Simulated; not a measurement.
# Ba2O6MnW, PBE +U: a self-consistent calculation at fixed positions

Program: an electronic-structure code (development build), plane waves with its own PAW datasets. The cell is a slab in vacuum. It was generated, and needn't be a real material.

## Input

Lengths are in Å, energies in eV and positions fractional. Keys for the starting density, mixing and convergence are left out.

```yaml
crystal:
  lattice:
    - [5.627814, 0.0, 0.0]
    - [2.793289, -4.915569, 0.0]
    - [0.0, 0.0, 20.62494182]
  atoms:
    - { symbol: Ba, position: [0.29206, 0.289622, 0.41397287] }
    - { symbol: Ba, position: [0.964151, 0.959521, 0.52719811] }
    - { symbol: O, position: [0.291119, 0.788492, 0.41509244] }
    - { symbol: O, position: [0.796962, 0.29784, 0.41212238] }
    - { symbol: O, position: [0.963224, 0.450557, 0.52904604] }
    - { symbol: O, position: [0.467441, 0.953414, 0.52877666] }
    - { symbol: O, position: [0.466821, 0.45508, 0.52707715] }
    - { symbol: O, position: [0.788568, 0.786227, 0.41291422] }
    - { symbol: Mn, position: [0.300573, 0.288213, 0.58787763], spin: 4.5 }
    - { symbol: W, position: [0.623481, 0.623673, 0.47137434], spin: 1.0 }
kpoints:
  mp_grid: { grid: [4, 4, 1], shift: [0.5, 0.0, 0.0] }
magnetization:
  spin_polarized: true
scf:
  occupations: { method: gaussian, width: 0.0121 }
hamiltonian:
  pseudopotentials: { kind: paw }
  xc: pbe
  hubbard:
    projectors: all-electron-ortho-atomic
    sites: [{ species: Mn, l: d, u_eff: 5.13 }]
efield:
  axis: 3
  dipole_correction: true
basis:
  ecutwfc: 420
```

## Result

- Free energy: -29591.0038 eV per cell, -2959.1004 eV per atom (its zero depends on the PAW datasets)
- Energy extrapolated to zero smearing: -29591.0038 eV per cell
- Valence electrons: 85
- k-points at the start of the run: 8
- Spin: collinear
- Total spin moment of the cell: about 5.0 μB

Electrons near each atom are the smooth valence density's integral over a sphere (radii in Å: Ba 1.40, O 0.95, Mn 1.40, W 1.40). The spheres may overlap, only waves up to 11 Å⁻¹ are summed, and the values aren't ionic charges. The spin moments are the program's own, from other spheres that don't overlap.

| Atom | Electrons | Spin moment, μB |
|---|---|---|
| Ba 1 | 7.37 | 0.00 |
| Ba 2 | 7.40 | 0.01 |
| O 3 | 5.58 | -0.03 |
| O 4 | 5.56 | -0.09 |
| O 5 | 5.69 | 0.01 |
| O 6 | 5.70 | 0.01 |
| O 7 | 5.72 | 0.01 |
| O 8 | 5.57 | -0.09 |
| Mn 9 | 14.10 | 4.02 |
| W 10 | 12.89 | 0.03 |

Eigenvalues of the Hubbard occupation matrices (spin up; spin down):

- Mn 9 3d: 0.98 0.98 0.99 1.00 1.00; 0.04 0.04 0.04 0.08 0.08

Long-wave Fourier components of the smooth valence density, as the integral over the cell of the density times exp(-iG·r), in electrons:

| h k l | d, Å | Re | Im |
|---|---|---|---|
| 0 0 1 | 20.625 | -77.1 | -4.26 |
| 0 0 2 | 10.312 | 56.3 | 6.35 |
| 0 0 3 | 6.875 | -29.5 | -5.08 |
| 0 0 4 | 5.156 | 5.01 | 0.76 |
| 0 1 0 | 4.916 | -10.2 | -5.52 |
| 1 0 0 | 4.893 | -10.7 | -4.92 |
| 1 1 0 | 4.875 | -10.5 | -3.93 |
| 0 1 1 | 4.782 | 16.9 | 3.84 |
| 0 1 -1 | 4.782 | 2.09 | 3.62 |
| 1 0 1 | 4.761 | 17.2 | 2.59 |
| 1 0 -1 | 4.761 | 2.73 | 3.95 |
| 1 1 1 | 4.745 | 3.48 | -0.55 |
| 1 1 -1 | 4.745 | 14.1 | 9.84 |
| 0 1 2 | 4.437 | -20.4 | 0.48 |

This state isn't known to be the ground state.
